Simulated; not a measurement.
# Sn8O23NBa8, PBEsol: a self-consistent calculation at fixed positions

Program: an electronic-structure code (development build), plane waves with its own PAW datasets. The cell is a crystal's, with a point defect. It was generated, and needn't be a real material.

## Input

Lengths are in Å, energies in eV and positions fractional. Keys for the starting density, mixing and convergence are left out.

```yaml
crystal:
  lattice:
    - [8.25563047, 0.0, 0.0]
    - [0.0, 8.25563047, 0.0]
    - [0.0, 0.0, 8.25563047]
  atoms:
    - { symbol: Sn, position: [0.0, 0.0, 0.0] }
    - { symbol: Sn, position: [0.0, 0.0, 0.5] }
    - { symbol: Sn, position: [0.0, 0.5, 0.0] }
    - { symbol: Sn, position: [0.0, 0.5, 0.5] }
    - { symbol: Sn, position: [0.5, 0.0, 0.0] }
    - { symbol: Sn, position: [0.5, 0.0, 0.5] }
    - { symbol: Sn, position: [0.5, 0.5, 0.0] }
    - { symbol: Sn, position: [0.5, 0.5, 0.5] }
    - { symbol: O, position: [0.25, 0.0, 0.0] }
    - { symbol: O, position: [0.25, 0.0, 0.5] }
    - { symbol: O, position: [0.25, 0.5, 0.0] }
    - { symbol: O, position: [0.25, 0.5, 0.5] }
    - { symbol: O, position: [0.75, 0.0, 0.0] }
    - { symbol: O, position: [0.75, 0.0, 0.5] }
    - { symbol: O, position: [0.75, 0.5, 0.0] }
    - { symbol: O, position: [0.75, 0.5, 0.5] }
    - { symbol: O, position: [0.0, 0.25, 0.0] }
    - { symbol: O, position: [0.0, 0.25, 0.5] }
    - { symbol: O, position: [0.0, 0.75, 0.0] }
    - { symbol: O, position: [0.0, 0.75, 0.5] }
    - { symbol: O, position: [0.5, 0.25, 0.0] }
    - { symbol: O, position: [0.5, 0.25, 0.5] }
    - { symbol: O, position: [0.5, 0.75, 0.0] }
    - { symbol: O, position: [0.5, 0.75, 0.5] }
    - { symbol: O, position: [0.0, 0.0, 0.25] }
    - { symbol: O, position: [0.0, 0.0, 0.75] }
    - { symbol: O, position: [0.0, 0.5, 0.25] }
    - { symbol: O, position: [0.0, 0.5, 0.75] }
    - { symbol: O, position: [0.5, 0.0, 0.25] }
    - { symbol: O, position: [0.5, 0.0, 0.75] }
    - { symbol: O, position: [0.5, 0.5, 0.25] }
    - { symbol: "N", position: [0.5, 0.5, 0.75], spin: 1.0 }
    - { symbol: Ba, position: [0.25, 0.25, 0.25] }
    - { symbol: Ba, position: [0.25, 0.25, 0.75] }
    - { symbol: Ba, position: [0.25, 0.75, 0.25] }
    - { symbol: Ba, position: [0.25, 0.75, 0.75] }
    - { symbol: Ba, position: [0.75, 0.25, 0.25] }
    - { symbol: Ba, position: [0.75, 0.25, 0.75] }
    - { symbol: Ba, position: [0.75, 0.75, 0.25] }
    - { symbol: Ba, position: [0.75, 0.75, 0.75] }
kpoints:
  mp_grid: { grid: [2, 2, 2], shift: [0.0, 0.0, 0.0] }
magnetization:
  spin_polarized: true
scf:
  occupations: { method: fermi_dirac }
hamiltonian:
  pseudopotentials: { kind: paw }
  xc: pbesol
basis:
  ecutwfc: 420
```

## Result

- Free energy: -107804.9277 eV per cell, -2695.1232 eV per atom (its zero depends on the PAW datasets)
- Energy extrapolated to zero smearing: -107804.8594 eV per cell
- Valence electrons: 335
- k-points at the start of the run: 6
- Spin: collinear

Electrons near each atom are the smooth valence density's integral over a sphere (radii in Å: Sn 1.40, O 0.95, N 1.02, Ba 1.40). The spheres may overlap, only waves up to 11 Å⁻¹ are summed, and the values aren't ionic charges. The spin moments are the program's own, from other spheres that don't overlap.

| Atom | Electrons | Spin moment, μB |
|---|---|---|
| Sn 1 | 12.75 | 0.00 |
| Sn 2 | 12.75 | 0.00 |
| Sn 3 | 12.75 | 0.00 |
| Sn 4 | 12.75 | 0.00 |
| Sn 5 | 12.75 | 0.00 |
| Sn 6 | 12.75 | 0.00 |
| Sn 7 | 12.81 | 0.00 |
| Sn 8 | 12.81 | 0.00 |
| O 9 | 5.70 | 0.00 |
| O 10 | 5.70 | 0.00 |
| O 11 | 5.70 | 0.02 |
| O 12 | 5.70 | 0.02 |
| O 13 | 5.70 | 0.00 |
| O 14 | 5.70 | 0.00 |
| O 15 | 5.70 | 0.02 |
| O 16 | 5.70 | 0.02 |
| O 17 | 5.70 | 0.00 |
| O 18 | 5.70 | 0.00 |
| O 19 | 5.70 | 0.00 |
| O 20 | 5.70 | 0.00 |
| O 21 | 5.70 | 0.02 |
| O 22 | 5.70 | 0.02 |
| O 23 | 5.70 | 0.02 |
| O 24 | 5.70 | 0.02 |
| O 25 | 5.70 | 0.00 |
| O 26 | 5.69 | 0.02 |
| O 27 | 5.70 | 0.01 |
| O 28 | 5.70 | 0.00 |
| O 29 | 5.70 | 0.01 |
| O 30 | 5.70 | 0.00 |
| O 31 | 5.69 | 0.01 |
| N 32 | 4.77 | 0.56 |
| Ba 33 | 7.39 | 0.00 |
| Ba 34 | 7.39 | 0.01 |
| Ba 35 | 7.39 | 0.00 |
| Ba 36 | 7.39 | 0.01 |
| Ba 37 | 7.39 | 0.00 |
| Ba 38 | 7.39 | 0.01 |
| Ba 39 | 7.39 | 0.00 |
| Ba 40 | 7.39 | 0.01 |

Long-wave Fourier components of the smooth valence density, as its integral over the cell times exp(-iG·r), in electrons:

| h k l | d, Å | Re | Im |
|---|---|---|---|
| 0 0 1 | 8.256 | 0.00 | -1.01 |
| 0 1 0 | 8.256 | 1.02 | 0.00 |
| 1 0 0 | 8.256 | 1.02 | 0.00 |
| 0 1 1 | 5.838 | 0.00 | 1.03 |
| 0 1 -1 | 5.838 | 0.00 | -1.03 |
| 1 0 1 | 5.838 | 0.00 | 1.03 |
| 1 0 -1 | 5.838 | 0.00 | -1.03 |
| 1 1 0 | 5.838 | -1.03 | 0.00 |
| 1 -1 0 | 5.838 | -1.03 | 0.00 |
| 1 1 1 | 4.766 | 0.00 | -1.05 |
| 1 1 -1 | 4.766 | 0.00 | 1.05 |
| 1 -1 1 | 4.766 | 0.00 | -1.05 |
| 1 -1 -1 | 4.766 | 0.00 | 1.05 |
| 0 0 2 | 4.128 | 79.3 | 0.00 |

This state isn't known to be the ground state.
